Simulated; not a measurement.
# IrNH3Cl, r2SCAN: a self-consistent calculation at fixed positions

Program: an electronic-structure code (development build), plane waves with its own PAW datasets. The system is an isolated atom, molecule or cluster in a periodic box.

## Input

Lengths are in Å, energies in eV and positions fractional. Keys for the starting density, mixing and convergence are left out.

```yaml
crystal:
  lattice:
    - [15.991322, 0.0, 0.0]
    - [0.0, 15.991322, 0.0]
    - [0.0, 0.0, 15.991322]
  atoms:
    - { symbol: Ir, position: [0.5, 0.5, 0.5] }
    - { symbol: "N", position: [0.5, 0.5, 0.625420154] }
    - { symbol: H, position: [0.5, 0.559507984, 0.648382608] }
    - { symbol: H, position: [0.448464575, 0.470246008, 0.648382608] }
    - { symbol: H, position: [0.551535425, 0.470246008, 0.648382608] }
    - { symbol: Cl, position: [0.5, 0.5, 0.349249319] }
kpoints:
  mp_grid: { grid: [1, 1, 1], shift: [0.0, 0.0, 0.0] }
magnetization:
  spin_polarized: false
scf:
  occupations: { method: fermi_dirac }
  lower_state_search: "off"
hamiltonian:
  pseudopotentials: { kind: paw }
  xc: r2scan
basis:
  ecutwfc: 500
```

## Result

- Free energy: -13461.9479 eV per cell, -2243.6580 eV per atom (its zero depends on the PAW datasets)
- Energy extrapolated to zero smearing: -13461.7438 eV per cell
- Valence electrons: 32
- k-points at the start of the run: 1
- Spin: not polarised

Electrons near each atom are the smooth valence density's integral over a sphere (radii in Å: Ir 1.40, N 1.02, H 0.66, Cl 1.28). The spheres may overlap, only waves up to 11 Å⁻¹ are summed, and the values aren't ionic charges.

| Atom | Electrons |
|---|---|
| Ir 1 | 15.68 |
| N 2 | 5.57 |
| H 3 | 0.95 |
| H 4 | 0.95 |
| H 5 | 0.95 |
| Cl 6 | 6.13 |

Long-wave Fourier components of the smooth valence density, as its integral over the cell times exp(-iG·r), in electrons:

| h k l | d, Å | Re | Im |
|---|---|---|---|
| 0 0 1 | 15.991 | -26.0 | -0.21 |
| 0 1 0 | 15.991 | -31.2 | 0.00 |
| 1 0 0 | 15.991 | -31.2 | 0.00 |
| 0 1 1 | 11.308 | 25.3 | 0.19 |
| 0 1 -1 | 11.308 | 25.3 | -0.19 |
| 1 0 1 | 11.308 | 25.3 | 0.19 |
| 1 0 -1 | 11.308 | 25.3 | -0.19 |
| 1 1 0 | 11.308 | 30.5 | -0.01 |
| 1 -1 0 | 11.308 | 30.5 | 0.01 |
| 1 1 1 | 9.233 | -24.7 | -0.17 |
| 1 1 -1 | 9.233 | -24.8 | 0.17 |
| 1 -1 1 | 9.233 | -24.8 | -0.17 |
| 1 -1 -1 | 9.233 | -24.7 | 0.17 |
| 0 0 2 | 7.996 | 13.1 | -0.89 |

This state isn't known to be the ground state.
